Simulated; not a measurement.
# Hf2Co4Sn2, r2SCAN: a self-consistent calculation at fixed positions

Program: an electronic-structure code (development build), plane waves with its own PAW datasets. The cell is strained, with displaced atoms. It was generated, and needn't be a real material.

## Input

Lengths are in Å, energies in eV and positions fractional. Keys for the starting density, mixing and convergence are left out.

```yaml
crystal:
  lattice:
    - [-3.078845, 6.168975, 3.043957]
    - [3.084113, -0.02086, 3.090946]
    - [3.066332, 3.07977, -0.003079]
  atoms:
    - { symbol: Hf, position: [0.020571, 0.966586, 0.979774] }
    - { symbol: Hf, position: [0.511464, 0.506542, 0.988092] }
    - { symbol: Co, position: [0.113985, 0.366206, 0.23703] }
    - { symbol: Co, position: [0.636499, 0.90313, 0.254465] }
    - { symbol: Co, position: [0.380347, 0.144855, 0.709982] }
    - { symbol: Co, position: [0.883909, 0.60947, 0.776801] }
    - { symbol: Sn, position: [0.238441, 0.77601, 0.465977] }
    - { symbol: Sn, position: [0.761116, 0.281961, 0.482373] }
kpoints:
  mp_grid: { grid: [3, 5, 5], shift: [0.5, 0.5, 0.5] }
magnetization:
  spin_polarized: false
scf:
  occupations: { method: fermi_dirac, width: 0.0172 }
  lower_state_search: "off"
hamiltonian:
  pseudopotentials: { kind: paw }
  xc: r2scan
basis:
  ecutwfc: 500
```

## Result

- Free energy: -64070.4356 eV per cell, -8008.8045 eV per atom (its zero depends on the PAW datasets)
- Energy extrapolated to zero smearing: -64070.4312 eV per cell
- Valence electrons: 148
- k-points at the start of the run: 38
- Spin: not polarised

Electrons near each atom are the smooth valence density's integral over a sphere (radii in Å: Hf 1.40, Co 1.39, Sn 1.40). The spheres may overlap, only waves up to 11 Å⁻¹ are summed, and the values aren't ionic charges.

| Atom | Electrons |
|---|---|
| Hf 1 | 24.36 |
| Hf 2 | 24.12 |
| Co 3 | 17.09 |
| Co 4 | 16.90 |
| Co 5 | 16.96 |
| Co 6 | 17.06 |
| Sn 7 | 12.62 |
| Sn 8 | 12.62 |

Long-wave Fourier components of the smooth valence density, as the integral over the cell of the density times exp(-iG·r), in electrons:

| h k l | d, Å | Re | Im |
|---|---|---|---|
| 1 0 0 | 7.090 | 3.50 | -0.02 |
| 0 1 0 | 3.732 | -0.82 | 0.41 |
| 1 0 1 | 3.723 | 4.60 | 1.43 |
| 0 1 1 | 3.708 | -5.20 | 4.50 |
| 1 -1 0 | 3.581 | 16.6 | -10.3 |
| 0 0 1 | 3.554 | 19.5 | 0.30 |
| 1 1 1 | 3.549 | 20.1 | 2.95 |
| 2 0 0 | 3.545 | 21.6 | -7.59 |
| 2 0 1 | 3.087 | 1.22 | -0.26 |
| 1 1 0 | 3.081 | 0.86 | -0.50 |
| 1 -1 -1 | 3.074 | -1.03 | -8.51 |
| 2 -1 0 | 2.840 | -6.56 | -7.91 |
| 2 1 1 | 2.819 | -10.6 | 6.77 |
| 1 0 -1 | 2.817 | 2.83 | 1.67 |

This state isn't known to be the ground state. Spin polarisation was switched off, and a magnetic state may lie much lower.
